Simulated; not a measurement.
# Nd2NO3Al, PBE: a self-consistent calculation at fixed positions

Program: an electronic-structure code (development build), plane waves with its own PAW datasets. The cell is a slab in vacuum. It was generated, and needn't be a real material.

## Input

Lengths are in Å, energies in eV and positions fractional. Keys for the starting density, mixing and convergence are left out.

```yaml
crystal:
  lattice:
    - [8.2105, 0.0, 0.0]
    - [2.484784, -6.63822, 0.0]
    - [0.0, 0.0, 14.612634]
  atoms:
    - { symbol: Nd, position: [0.744377, 0.683837, 0.029715] }
    - { symbol: "N", position: [0.478061, 0.635009, 0.072621] }
    - { symbol: O, position: [0.880554, 0.912564, 0.103702] }
    - { symbol: O, position: [0.159013, 0.993663, 0.058287] }
    - { symbol: Al, position: [0.365487, 0.953613, 0.099168] }
    - { symbol: O, position: [0.299072, 0.273619, 0.109992] }
    - { symbol: Nd, position: [0.564913, 0.242756, 0.06963] }
kpoints:
  mp_grid: { grid: [3, 3, 1], shift: [0.5, 0.0, 0.0] }
magnetization:
  spin_polarized: false
scf:
  occupations: { method: fermi_dirac }
  lower_state_search: "off"
hamiltonian:
  pseudopotentials: { kind: paw }
  xc: pbe
basis:
  ecutwfc: 420
```

## Result

- Free energy: -17277.8331 eV per cell, -2468.2619 eV per atom (its zero depends on the PAW datasets)
- Energy extrapolated to zero smearing: -17277.2034 eV per cell
- Valence electrons: 54
- k-points at the start of the run: 5
- Spin: not polarised

Electrons near each atom are the smooth valence density's integral over a sphere (radii in Å: Nd 1.40, N 1.02, O 0.95, Al 1.40). The spheres may overlap, only waves up to 11 Å⁻¹ are summed, and the values aren't ionic charges.

| Atom | Electrons |
|---|---|
| Nd 1 | 11.49 |
| N 2 | 4.52 |
| O 3 | 5.33 |
| O 4 | 5.48 |
| Al 5 | 2.66 |
| O 6 | 5.48 |
| Nd 7 | 11.51 |

Long-wave Fourier components of the smooth valence density, as its integral over the cell times exp(-iG·r), in electrons:

| h k l | d, Å | Re | Im |
|---|---|---|---|
| 0 0 1 | 14.613 | 46.9 | -21.8 |
| 1 0 0 | 7.689 | -11.8 | 7.40 |
| 0 0 2 | 7.306 | 29.4 | -35.0 |
| 1 0 1 | 6.805 | -10.3 | 12.4 |
| 1 0 -1 | 6.805 | -10.4 | 2.85 |
| 0 1 0 | 6.638 | 4.85 | 0.95 |
| 1 1 0 | 6.217 | -3.38 | 4.19 |
| 0 1 1 | 6.044 | 1.07 | -1.57 |
| 0 1 -1 | 6.044 | 6.12 | 5.46 |
| 1 1 1 | 5.721 | 1.60 | 2.69 |
| 1 1 -1 | 5.721 | -7.56 | 2.10 |
| 1 0 2 | 5.297 | -5.99 | 15.8 |
| 1 0 -2 | 5.297 | -7.51 | 0.11 |
| 0 1 2 | 4.913 | -2.99 | -1.01 |

This state isn't known to be the ground state.
